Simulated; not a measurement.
# AgOTi3, RPBE: a self-consistent calculation at fixed positions

Program: an electronic-structure code (development build), plane waves with its own PAW datasets. The cell is a known structure type with other elements put in, at an estimated volume. It was generated, and needn't be a real material.

## Input

Lengths are in Å, energies in eV and positions fractional. Keys for the starting density, mixing and convergence are left out.

```yaml
crystal:
  lattice:
    - [4.114542, 0.0, 0.0]
    - [0.0, 4.114542, 0.0]
    - [0.0, 0.0, 4.114542]
  atoms:
    - { symbol: Ag, position: [0.0, 0.0, 0.0] }
    - { symbol: O, position: [0.5, 0.5, 0.5] }
    - { symbol: Ti, position: [0.0, 0.5, 0.5], spin: 1, spin_axis: [0.0, 0.0, 1.0] }
    - { symbol: Ti, position: [0.5, 0.0, 0.5], spin: -1, spin_axis: [0.0, 0.0, 1.0] }
    - { symbol: Ti, position: [0.5, 0.5, 0.0], spin: 1, spin_axis: [0.0, 0.0, 1.0] }
kpoints:
  mp_grid: { grid: [5, 5, 5], shift: [0.5, 0.5, 0.5] }
magnetization:
  noncollinear: true
  spin_orbit: false
scf:
  occupations: { method: methfessel_paxton, width: 0.225 }
hamiltonian:
  pseudopotentials: { kind: paw }
  xc: rpbe
basis:
  ecutwfc: 420
```

## Result

- Free energy: -15682.3533 eV per cell, -3136.4707 eV per atom (its zero depends on the PAW datasets)
- Energy extrapolated to zero smearing: -15682.3541 eV per cell
- Valence electrons: 61
- k-points at the start of the run: 18
- Spin: spinor wavefunctions
- Total spin moment of the cell: about (0.0, 0.0, 0.4) μB

Electrons near each atom are the smooth valence density's integral over a sphere (radii in Å: Ag 1.40, O 0.95, Ti 1.40). The spheres may overlap, only waves up to 11 Å⁻¹ are summed, and the values aren't ionic charges. The spin moments are the program's own, under a smooth weight round each atom that overlaps its neighbours', so an atom can show some of a neighbour's spin and they needn't add up to the total.

| Atom | Electrons | Spin moment (x, y, z), μB |
|---|---|---|
| Ag 1 | 18.31 | 0.00, 0.00, 0.01 |
| O 2 | 5.86 | 0.00, 0.00, 0.02 |
| Ti 3 | 11.18 | 0.00, 0.00, 0.10 |
| Ti 4 | 11.18 | 0.00, 0.00, 0.10 |
| Ti 5 | 11.18 | 0.00, 0.00, 0.10 |

Long-wave Fourier components of the smooth valence density, as its integral over the cell times exp(-iG·r), in electrons:

| h k l | d, Å | Re | Im |
|---|---|---|---|
| 0 0 1 | 4.114 | 1.21 | 0.00 |
| 0 1 0 | 4.114 | 1.21 | 0.00 |
| 1 0 0 | 4.114 | 1.21 | 0.00 |
| 0 1 1 | 2.909 | 9.43 | 0.00 |
| 0 1 -1 | 2.909 | 9.43 | 0.00 |
| 1 0 1 | 2.909 | 9.43 | 0.00 |
| 1 0 -1 | 2.909 | 9.43 | 0.00 |
| 1 1 0 | 2.909 | 9.43 | 0.00 |
| 1 -1 0 | 2.909 | 9.43 | 0.00 |
| 1 1 1 | 2.376 | 24.1 | 0.00 |
| 1 1 -1 | 2.376 | 24.1 | 0.00 |
| 1 -1 1 | 2.376 | 24.1 | 0.00 |
| 1 -1 -1 | 2.376 | 24.1 | 0.00 |
| 0 0 2 | 2.057 | 26.8 | 0.00 |

This state isn't known to be the ground state.
